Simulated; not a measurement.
# O2, PBE: a self-consistent calculation at fixed positions

Program: an electronic-structure code (development build), plane waves with its own PAW datasets. The system is an isolated atom, molecule or cluster in a periodic box.

## Input

Lengths are in Å, energies in eV and positions fractional. Keys for the starting density, mixing and convergence are left out.

```yaml
crystal:
  lattice:
    - [10.089958, 0.0, 0.0]
    - [0.0, 9.426979, 0.0]
    - [0.0, 0.0, 9.4205]
  atoms:
    - { symbol: O, position: [0.086736, 0.251076, 0.072261] }
    - { symbol: O, position: [0.933359, 0.19276, 0.074641] }
kpoints:
  mp_grid: { grid: [1, 1, 1], shift: [0.0, 0.0, 0.0] }
magnetization:
  spin_polarized: false
scf:
  occupations: { method: fermi_dirac }
  lower_state_search: "off"
hamiltonian:
  pseudopotentials: { kind: paw }
  xc: pbe
basis:
  ecutwfc: 420
```

## Result

- Free energy: -1126.3943 eV per cell, -563.1971 eV per atom (its zero depends on the PAW datasets)
- Energy extrapolated to zero smearing: -1126.2556 eV per cell
- Valence electrons: 12
- k-points at the start of the run: 1
- Spin: not polarised

Electrons near each atom are the smooth valence density's integral over a sphere (radii in Å: O 0.95). The spheres may overlap, only waves up to 11 Å⁻¹ are summed, and the values aren't ionic charges.

| Atom | Electrons |
|---|---|
| O 1 | 5.14 |
| O 2 | 5.14 |

Long-wave Fourier components of the smooth valence density, as its integral over the cell times exp(-iG·r), in electrons:

| h k l | d, Å | Re | Im |
|---|---|---|---|
| 1 0 0 | 10.090 | 10.3 | -0.65 |
| 0 1 0 | 9.427 | 1.99 | -11.2 |
| 0 0 1 | 9.421 | 10.3 | -5.13 |
| 1 1 0 | 6.888 | 0.99 | -8.75 |
| 1 -1 0 | 6.888 | 2.53 | 10.3 |
| 1 0 1 | 6.886 | 8.59 | -4.97 |
| 1 0 -1 | 6.886 | 9.08 | 3.82 |
| 0 1 1 | 6.664 | -3.07 | -10.5 |
| 0 1 -1 | 6.664 | 6.48 | -8.74 |
| 1 1 1 | 5.560 | -2.91 | -8.00 |
| 1 1 -1 | 5.560 | 4.58 | -7.06 |
| 1 -1 1 | 5.560 | 6.62 | 7.84 |
| 1 -1 -1 | 5.560 | -2.25 | 9.97 |
| 2 0 0 | 5.045 | 5.97 | -0.76 |

This state isn't known to be the ground state.
